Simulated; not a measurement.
# Nb4Se8Ga, PBE: a self-consistent calculation at fixed positions

Program: an electronic-structure code (development build), plane waves with its own PAW datasets. The cell is a slab in vacuum. It was generated, and needn't be a real material.

## Input

Lengths are in Å, energies in eV and positions fractional. Keys for the starting density, mixing and convergence are left out.

```yaml
crystal:
  lattice:
    - [7.202661, 0.0, 0.0]
    - [3.390822, 6.369365, 0.0]
    - [0.0, 0.0, 13.945445]
  atoms:
    - { symbol: Nb, position: [0.429517, 0.449472, 0.052652] }
    - { symbol: Nb, position: [0.443543, 0.854314, 0.05414] }
    - { symbol: Nb, position: [0.84977, 0.443968, 0.056276] }
    - { symbol: Nb, position: [0.562895, 0.601098, 0.237665] }
    - { symbol: Se, position: [0.747946, 0.759079, 0.160573] }
    - { symbol: Se, position: [0.761808, 0.213981, 0.161484] }
    - { symbol: Se, position: [0.230889, 0.766788, 0.159962] }
    - { symbol: Se, position: [0.902602, 0.925142, 0.355276] }
    - { symbol: Se, position: [0.399373, 0.441069, 0.366913] }
    - { symbol: Se, position: [0.389905, 0.891887, 0.379435] }
    - { symbol: Se, position: [0.857555, 0.426378, 0.366887] }
    - { symbol: Se, position: [0.22169, 0.230953, 0.127905] }
    - { symbol: Ga, position: [0.226226, 0.252651, 0.316] }
kpoints:
  mp_grid: { grid: [3, 3, 1], shift: [0.5, 0.0, 0.0] }
magnetization:
  spin_polarized: false
scf:
  occupations: { method: fermi_dirac }
  lower_state_search: "off"
hamiltonian:
  pseudopotentials: { kind: paw }
  xc: pbe
basis:
  ecutwfc: 420
```

## Result

- Free energy: -65742.7907 eV per cell, -5057.1377 eV per atom (its zero depends on the PAW datasets)
- Energy extrapolated to zero smearing: -65742.5377 eV per cell
- Valence electrons: 193
- k-points at the start of the run: 5
- Spin: not polarised

Electrons near each atom are the smooth valence density's integral over a sphere (radii in Å: Nb 1.40, Se 1.40, Ga 1.40). The spheres may overlap, only waves up to 11 Å⁻¹ are summed, and the values aren't ionic charges.

| Atom | Electrons |
|---|---|
| Nb 1 | 11.20 |
| Nb 2 | 11.42 |
| Nb 3 | 11.34 |
| Nb 4 | 11.56 |
| Se 5 | 15.33 |
| Se 6 | 15.04 |
| Se 7 | 15.33 |
| Se 8 | 14.53 |
| Se 9 | 14.93 |
| Se 10 | 14.85 |
| Se 11 | 14.90 |
| Se 12 | 15.15 |
| Ga 13 | 12.08 |

Long-wave Fourier components of the smooth valence density, as its integral over the cell times exp(-iG·r), in electrons:

| h k l | d, Å | Re | Im |
|---|---|---|---|
| 0 0 1 | 13.945 | 24.8 | -134 |
| 0 0 2 | 6.973 | -18.5 | -10.8 |
| 0 1 0 | 6.369 | -18.2 | 0.83 |
| 1 0 0 | 6.358 | -19.0 | -4.63 |
| 1 1 0 | 6.180 | 5.12 | -28.8 |
| 0 1 1 | 5.794 | -6.90 | 11.0 |
| 0 1 -1 | 5.794 | -8.81 | -7.19 |
| 1 0 1 | 5.785 | -10.3 | 11.6 |
| 1 0 -1 | 5.785 | -6.83 | -5.94 |
| 1 1 1 | 5.650 | -16.8 | -14.4 |
| 1 1 -1 | 5.650 | 16.1 | -5.72 |
| 0 1 2 | 4.703 | 1.33 | -1.90 |
| 0 1 -2 | 4.703 | -9.27 | -2.59 |
| 1 0 2 | 4.698 | 0.14 | -0.91 |

This state isn't known to be the ground state.
